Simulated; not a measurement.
# O3PdLa, r2SCAN: a self-consistent calculation at fixed positions

Program: an electronic-structure code (development build), plane waves with its own PAW datasets. The cell is a known structure type with other elements put in, then strained and with its atoms displaced. It was generated, and needn't be a real material.

## Input

Lengths are in Å, energies in eV and positions fractional. Keys for the starting density, mixing and convergence are left out.

```yaml
crystal:
  lattice:
    - [3.823473, -0.006301, -0.003835]
    - [-0.006301, 3.824293, -0.000574]
    - [-0.003835, -0.000574, 3.821522]
  atoms:
    - { symbol: O, position: [0.526056, 0.500055, 0.979183] }
    - { symbol: O, position: [0.003853, 0.504598, 0.485439] }
    - { symbol: O, position: [0.512876, 0.983262, 0.500257] }
    - { symbol: Pd, position: [0.426643, 0.477394, 0.496965] }
    - { symbol: La, position: [0.986777, 0.94353, 0.983518] }
kpoints:
  mp_grid: { grid: [5, 5, 5], shift: [0.5, 0.0, 0.5] }
magnetization:
  spin_polarized: false
scf:
  occupations: { method: fermi_dirac, width: 0.094 }
  lower_state_search: "off"
hamiltonian:
  pseudopotentials: { kind: paw }
  xc: r2scan
basis:
  ecutwfc: 500
```

## Result

- Free energy: -14955.2316 eV per cell, -2991.0463 eV per atom (its zero depends on the PAW datasets)
- Energy extrapolated to zero smearing: -14955.2077 eV per cell
- Valence electrons: 47
- k-points at the start of the run: 63
- Spin: not polarised

Electrons near each atom are the smooth valence density's integral over a sphere (radii in Å: O 0.95, Pd 1.40, La 1.40). The spheres may overlap, only waves up to 11 Å⁻¹ are summed, and the values aren't ionic charges.

| Atom | Electrons |
|---|---|
| O 1 | 5.82 |
| O 2 | 6.07 |
| O 3 | 5.81 |
| Pd 4 | 19.22 |
| La 5 | 8.19 |

Long-wave Fourier components of the smooth valence density, as its integral over the cell times exp(-iG·r), in electrons:

| h k l | d, Å | Re | Im |
|---|---|---|---|
| 0 1 0 | 3.824 | -13.1 | 0.77 |
| 1 0 0 | 3.824 | -11.5 | -4.36 |
| 0 0 1 | 3.821 | -12.9 | 0.53 |
| 1 -1 0 | 2.708 | 9.03 | 2.49 |
| 1 0 -1 | 2.706 | 8.81 | 5.83 |
| 0 1 -1 | 2.704 | 9.50 | 1.70 |
| 0 1 1 | 2.703 | 9.21 | 2.45 |
| 1 0 1 | 2.700 | 8.37 | 5.01 |
| 1 1 0 | 2.699 | 7.40 | 6.83 |
| 1 -1 -1 | 2.211 | 3.91 | -5.22 |
| 1 -1 1 | 2.208 | 4.24 | -3.61 |
| 1 1 -1 | 2.207 | 5.02 | -5.49 |
| 1 1 1 | 2.203 | 5.19 | -3.89 |
| 0 2 0 | 1.912 | 16.0 | 3.11 |

This state isn't known to be the ground state.
